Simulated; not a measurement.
# C4O4, r2SCAN: a self-consistent calculation at fixed positions

Program: an electronic-structure code (development build), plane waves with its own PAW datasets. The cell is strained, with displaced atoms. It was generated, and needn't be a real material.

## Input

Lengths are in Å, energies in eV and positions fractional. Keys for the starting density, mixing and convergence are left out.

```yaml
crystal:
  lattice:
    - [5.61782475, 0.08471125, -0.1227539]
    - [0.08471125, 6.01989758, -0.0191617]
    - [-0.1227539, -0.0191617, 5.6598815]
  atoms:
    - { symbol: C, position: [0.95939661, 0.95671662, 0.96302923] }
    - { symbol: C, position: [0.54322681, 0.04260501, 0.45883189] }
    - { symbol: C, position: [0.45687878, 0.54350562, 0.04438621] }
    - { symbol: C, position: [0.03695659, 0.45872697, 0.53765605] }
    - { symbol: O, position: [0.06880111, 0.06567504, 0.06606804] }
    - { symbol: O, position: [0.43636111, 0.93442417, 0.56831802] }
    - { symbol: O, position: [0.56518903, 0.43207934, 0.93195701] }
    - { symbol: O, position: [0.93348234, 0.56336607, 0.43489179] }
kpoints:
  mp_grid: { grid: [3, 3, 3], shift: [0.0, 0.0, 0.0] }
magnetization:
  spin_polarized: false
scf:
  occupations: { method: fermi_dirac }
  lower_state_search: "off"
hamiltonian:
  pseudopotentials: { kind: paw }
  xc: r2scan
basis:
  ecutwfc: 500
```

## Result

- Free energy: -3272.1752 eV per cell, -409.0219 eV per atom (its zero depends on the PAW datasets)
- Energy extrapolated to zero smearing: -3272.1752 eV per cell
- Valence electrons: 40
- k-points at the start of the run: 14
- Spin: not polarised

Electrons near each atom are the smooth valence density's integral over a sphere (radii in Å: C 1.06, O 0.95). The spheres may overlap, only waves up to 11 Å⁻¹ are summed, and the values aren't ionic charges.

| Atom | Electrons |
|---|---|
| C 1 | 5.12 |
| C 2 | 4.85 |
| C 3 | 4.85 |
| C 4 | 5.45 |
| O 5 | 6.15 |
| O 6 | 6.05 |
| O 7 | 6.05 |
| O 8 | 6.26 |

Long-wave Fourier components of the smooth valence density, as its integral over the cell times exp(-iG·r), in electrons:

| h k l | d, Å | Re | Im |
|---|---|---|---|
| 0 1 0 | 6.018 | -0.01 | -0.10 |
| 0 0 1 | 5.656 | -0.03 | -0.02 |
| 1 0 0 | 5.612 | -0.02 | 0.04 |
| 1 1 0 | 4.165 | -0.15 | -4.51 |
| 0 1 -1 | 4.133 | 0.20 | -4.33 |
| 0 1 1 | 4.110 | 0.23 | -4.27 |
| 1 0 -1 | 4.073 | 0.04 | 4.33 |
| 1 -1 0 | 4.046 | -0.15 | -4.49 |
| 1 0 1 | 3.900 | -0.11 | -4.86 |
| 1 1 -1 | 3.413 | 23.0 | -0.71 |
| 1 -1 -1 | 3.334 | 22.6 | 0.83 |
| 1 1 1 | 3.297 | 22.5 | 0.91 |
| 1 -1 1 | 3.249 | 22.4 | -1.14 |
| 0 2 0 | 3.009 | 19.0 | 0.16 |

This state isn't known to be the ground state.
